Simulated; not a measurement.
# Si2Mo2PrC, PBE +U: a self-consistent calculation at fixed positions

Program: an electronic-structure code (development build), plane waves with its own PAW datasets. The cell matches entry 8102954 of the Crystallography Open Database, at 1.048 times its volume per atom.

## Input

Lengths are in Å, energies in eV and positions fractional. Keys for the starting density, mixing and convergence are left out.

```yaml
crystal:
  lattice:
    - [4.28061801, 0.0, 0.0]
    - [0.0, 4.28061801, 0.0]
    - [0.0, 0.0, 5.49494459]
  atoms:
    - { symbol: Si, position: [0.5, 0.5, 0.2788] }
    - { symbol: Si, position: [0.5, 0.5, 0.7212] }
    - { symbol: Mo, position: [0.0, 0.5, 0.0], spin: 2.0 }
    - { symbol: Mo, position: [0.5, 0.0, 0.0], spin: 2.0 }
    - { symbol: Pr, position: [0.0, 0.0, 0.5], spin: 2.0 }
    - { symbol: C, position: [0.0, 0.0, 0.0] }
kpoints:
  mp_grid: { grid: [4, 4, 4], shift: [0.5, 0.5, 0.5] }
magnetization:
  spin_polarized: true
scf:
  occupations: { method: fermi_dirac }
hamiltonian:
  pseudopotentials: { kind: paw }
  xc: pbe
  hubbard:
    projectors: all-electron-ortho-atomic
    sites: [{ species: Pr, l: f, u_eff: 4.71 }]
total_charge: -1
basis:
  ecutwfc: 420
```

## Result

- Free energy: -18356.8610 eV per cell, -3059.4768 eV per atom (its zero depends on the PAW datasets)
- Energy extrapolated to zero smearing: -18356.7921 eV per cell
- Valence electrons: 54
- k-points at the start of the run: 32 (the crystal's symmetry wasn't imposed)
- Spin: collinear
- Total spin moment of the cell: about 2.0 μB

Electrons near each atom are the smooth valence density's integral over a sphere (radii in Å: Si 1.40, Mo 1.40, Pr 1.40, C 1.06). The spheres may overlap, only waves up to 11 Å⁻¹ are summed, and the values aren't ionic charges. The spin moments are the program's own, from other spheres that don't overlap.

| Atom | Electrons | Spin moment, μB |
|---|---|---|
| Si 1 | 3.67 | -0.01 |
| Si 2 | 3.67 | -0.01 |
| Mo 3 | 13.00 | -0.01 |
| Mo 4 | 12.99 | -0.03 |
| Pr 5 | 10.50 | 1.98 |
| C 6 | 3.95 | 0.00 |

Eigenvalues of the Hubbard occupation matrices (spin up; spin down):

- Pr 5 4f: 0.01 0.01 0.01 0.03 0.03 0.99 0.99; 0.01 0.01 0.01 0.01 0.01 0.01 0.02

Long-wave Fourier components of the smooth valence density, as its integral over the cell times exp(-iG·r), in electrons:

| h k l | d, Å | Re | Im |
|---|---|---|---|
| 0 0 1 | 5.495 | 15.8 | 0.00 |
| 0 1 0 | 4.281 | 6.99 | 0.00 |
| 1 0 0 | 4.281 | 7.00 | 0.00 |
| 0 1 1 | 3.377 | -3.35 | 0.00 |
| 0 1 -1 | 3.377 | -3.35 | 0.00 |
| 1 0 1 | 3.377 | -3.35 | 0.00 |
| 1 0 -1 | 3.377 | -3.36 | 0.00 |
| 1 1 0 | 3.027 | -5.38 | 0.00 |
| 1 -1 0 | 3.027 | -5.38 | 0.00 |
| 0 0 2 | 2.748 | 19.4 | 0.00 |
| 1 1 1 | 2.651 | -16.1 | 0.00 |
| 1 1 -1 | 2.651 | -16.2 | 0.00 |
| 1 -1 1 | 2.651 | -16.1 | 0.00 |
| 1 -1 -1 | 2.651 | -16.2 | 0.00 |

This state isn't known to be the ground state. An open f shell has many self-consistent states, and a run often ends in a higher one.
